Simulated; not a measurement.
# ScS, r2SCAN: a self-consistent calculation at fixed positions

Program: an electronic-structure code (development build), plane waves with its own PAW datasets. The cell is strained, with displaced atoms. It was generated, and needn't be a real material.

## Input

Lengths are in Å, energies in eV and positions fractional. Keys for the starting density, mixing and convergence are left out.

```yaml
crystal:
  lattice:
    - [0.042771, 2.528467, 2.542473]
    - [2.70271, -0.032743, 2.617987]
    - [2.686, 2.587271, -0.016033]
  atoms:
    - { symbol: Sc, position: [0.483919, 0.500317, 0.506009] }
    - { symbol: S, position: [0.008102, 0.00553, 0.001181] }
kpoints:
  mp_grid: { grid: [6, 6, 6], shift: [0.5, 0.5, 0.0] }
magnetization:
  spin_polarized: false
scf:
  occupations: { method: fermi_dirac, width: 0.0217 }
  lower_state_search: "off"
hamiltonian:
  pseudopotentials: { kind: paw }
  xc: r2scan
basis:
  ecutwfc: 500
```

## Result

- Free energy: -3050.5713 eV per cell, -1525.2857 eV per atom (its zero depends on the PAW datasets)
- Energy extrapolated to zero smearing: -3050.5698 eV per cell
- Valence electrons: 17
- k-points at the start of the run: 108
- Spin: not polarised

Electrons near each atom are the smooth valence density's integral over a sphere (radii in Å: Sc 1.40, S 1.32). The spheres may overlap, only waves up to 11 Å⁻¹ are summed, and the values aren't ionic charges.

| Atom | Electrons |
|---|---|
| Sc 1 | 9.65 |
| S 2 | 5.59 |

Long-wave Fourier components of the smooth valence density, as the integral over the cell of the density times exp(-iG·r), in electrons:

| h k l | d, Å | Re | Im |
|---|---|---|---|
| 0 1 0 | 3.063 | -3.66 | -0.09 |
| 0 0 1 | 3.038 | -3.65 | 0.23 |
| 1 1 1 | 3.010 | -3.65 | -0.66 |
| 1 0 0 | 2.946 | -3.61 | -0.78 |
| 0 1 1 | 2.672 | 7.83 | -0.32 |
| 1 1 0 | 2.587 | 7.42 | 0.38 |
| 1 0 1 | 2.573 | 7.39 | 0.24 |
| 1 2 1 | 1.880 | 4.28 | 0.14 |
| 1 1 2 | 1.863 | 4.21 | 0.03 |
| 0 1 -1 | 1.857 | 4.15 | 0.11 |
| 1 -1 0 | 1.844 | 4.09 | 0.36 |
| 1 0 -1 | 1.838 | 4.05 | 0.47 |
| 2 1 1 | 1.792 | 3.78 | 0.49 |
| 0 2 1 | 1.612 | -2.76 | 0.11 |

This state isn't known to be the ground state.
